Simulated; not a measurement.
# Ti3B6Ga10Ag10, a composed functional: a self-consistent calculation at fixed positions

Program: an electronic-structure code (development build), plane waves with its own PAW datasets. The cell is a stack of two films. It was generated, and needn't be a real material.

## Input

Lengths are in Å, energies in eV and positions fractional. Keys for the starting density, mixing and convergence are left out.

```yaml
crystal:
  lattice:
    - [3.230285, 0.024317, 0.017166]
    - [0.025098, 3.323106, -0.000734]
    - [0.22604, -0.009364, 41.033394]
  atoms:
    - { symbol: Ti, position: [0.309363, 0.712303, 0.013625] }
    - { symbol: Ti, position: [0.848767, 0.716662, 0.076977] }
    - { symbol: Ti, position: [0.326691, 0.732904, 0.13672] }
    - { symbol: B, position: [0.876481, 0.255007, 0.035633] }
    - { symbol: B, position: [0.341832, 0.187318, 0.094308] }
    - { symbol: B, position: [0.852479, 0.228346, 0.160235] }
    - { symbol: B, position: [0.375106, 0.20363, 0.051294] }
    - { symbol: B, position: [0.829044, 0.208714, 0.114407] }
    - { symbol: B, position: [0.31976, 0.270254, 0.177916] }
    - { symbol: Ga, position: [0.176626, 0.842777, 0.222897] }
    - { symbol: Ga, position: [0.225073, 0.93172, 0.299867] }
    - { symbol: Ga, position: [0.237199, 0.889213, 0.383449] }
    - { symbol: Ga, position: [0.159987, 0.838495, 0.4604] }
    - { symbol: Ga, position: [0.219501, 0.85347, 0.53014] }
    - { symbol: Ga, position: [0.178503, 0.862142, 0.615271] }
    - { symbol: Ga, position: [0.23354, 0.858725, 0.694306] }
    - { symbol: Ga, position: [0.249515, 0.893533, 0.773926] }
    - { symbol: Ga, position: [0.256367, 0.871355, 0.852637] }
    - { symbol: Ga, position: [0.196087, 0.809749, 0.931138] }
    - { symbol: Ag, position: [0.76054, 0.372858, 0.261956] }
    - { symbol: Ag, position: [0.726511, 0.345446, 0.340564] }
    - { symbol: Ag, position: [0.782925, 0.340337, 0.418452] }
    - { symbol: Ag, position: [0.735763, 0.366039, 0.499065] }
    - { symbol: Ag, position: [0.723592, 0.386435, 0.574923] }
    - { symbol: Ag, position: [0.741499, 0.341714, 0.657523] }
    - { symbol: Ag, position: [0.735615, 0.337175, 0.736796] }
    - { symbol: Ag, position: [0.669755, 0.35593, 0.816113] }
    - { symbol: Ag, position: [0.709941, 0.331371, 0.891403] }
    - { symbol: Ag, position: [0.759446, 0.353869, 0.971891] }
kpoints:
  mp_grid: { grid: [6, 5, 1], shift: [0.0, 0.0, 0.5] }
magnetization:
  spin_polarized: false
scf:
  occupations: { method: fermi_dirac }
  lower_state_search: "off"
hamiltonian:
  pseudopotentials: { kind: paw }
  xc:
    exchange: { pbe: { weight: 1.0, kappa: 0.469, mu: 0.1772 } }
    correlation: pbesol
basis:
  ecutwfc: 420
```

## Result

- Free energy: -121621.1353 eV per cell, -4193.8323 eV per atom (its zero depends on the PAW datasets)
- Energy extrapolated to zero smearing: -121620.9644 eV per cell
- Valence electrons: 374
- k-points at the start of the run: 16
- Spin: not polarised

Electrons near each atom are the smooth valence density's integral over a sphere (radii in Å: Ti 1.40, B 1.15, Ga 1.40, Ag 1.40). The spheres may overlap, only waves up to 11 Å⁻¹ are summed, and the values aren't ionic charges.

| Atom | Electrons |
|---|---|
| Ti 1 | 11.12 |
| Ti 2 | 11.35 |
| Ti 3 | 11.16 |
| B 4 | 3.14 |
| B 5 | 3.28 |
| B 6 | 3.05 |
| B 7 | 3.35 |
| B 8 | 3.23 |
| B 9 | 2.89 |
| Ga 10 | 11.88 |
| Ga 11 | 11.98 |
| Ga 12 | 11.99 |
| Ga 13 | 12.00 |
| Ga 14 | 12.05 |
| Ga 15 | 11.89 |
| Ga 16 | 11.92 |
| Ga 17 | 11.94 |
| Ga 18 | 12.02 |
| Ga 19 | 11.93 |
| Ag 20 | 18.15 |
| Ag 21 | 18.08 |
| Ag 22 | 18.17 |
| Ag 23 | 18.29 |
| Ag 24 | 18.03 |
| Ag 25 | 18.10 |
| Ag 26 | 18.11 |
| Ag 27 | 18.14 |
| Ag 28 | 18.11 |
| Ag 29 | 18.19 |

Long-wave Fourier components of the smooth valence density, as its integral over the cell times exp(-iG·r), in electrons:

| h k l | d, Å | Re | Im |
|---|---|---|---|
| 0 0 1 | 41.032 | -20.6 | 20.4 |
| 0 0 2 | 20.516 | 2.32 | 24.6 |
| 0 0 3 | 13.677 | 7.72 | 6.22 |
| 0 0 4 | 10.258 | 6.25 | -5.23 |
| 0 0 5 | 8.206 | -11.7 | -4.36 |
| 0 0 6 | 6.839 | -4.69 | 7.61 |
| 0 0 7 | 5.862 | 3.89 | 18.0 |
| 0 0 8 | 5.129 | 16.5 | 0.08 |
| 0 0 9 | 4.559 | 0.70 | -0.49 |
| 0 0 10 | 4.103 | -2.20 | -1.38 |
| 0 0 11 | 3.730 | -12.1 | 8.60 |
| 0 0 12 | 3.419 | 30.2 | 19.5 |
| 0 1 0 | 3.323 | -22.0 | -23.1 |
| 0 1 -1 | 3.312 | -15.0 | 21.1 |

This state isn't known to be the ground state.
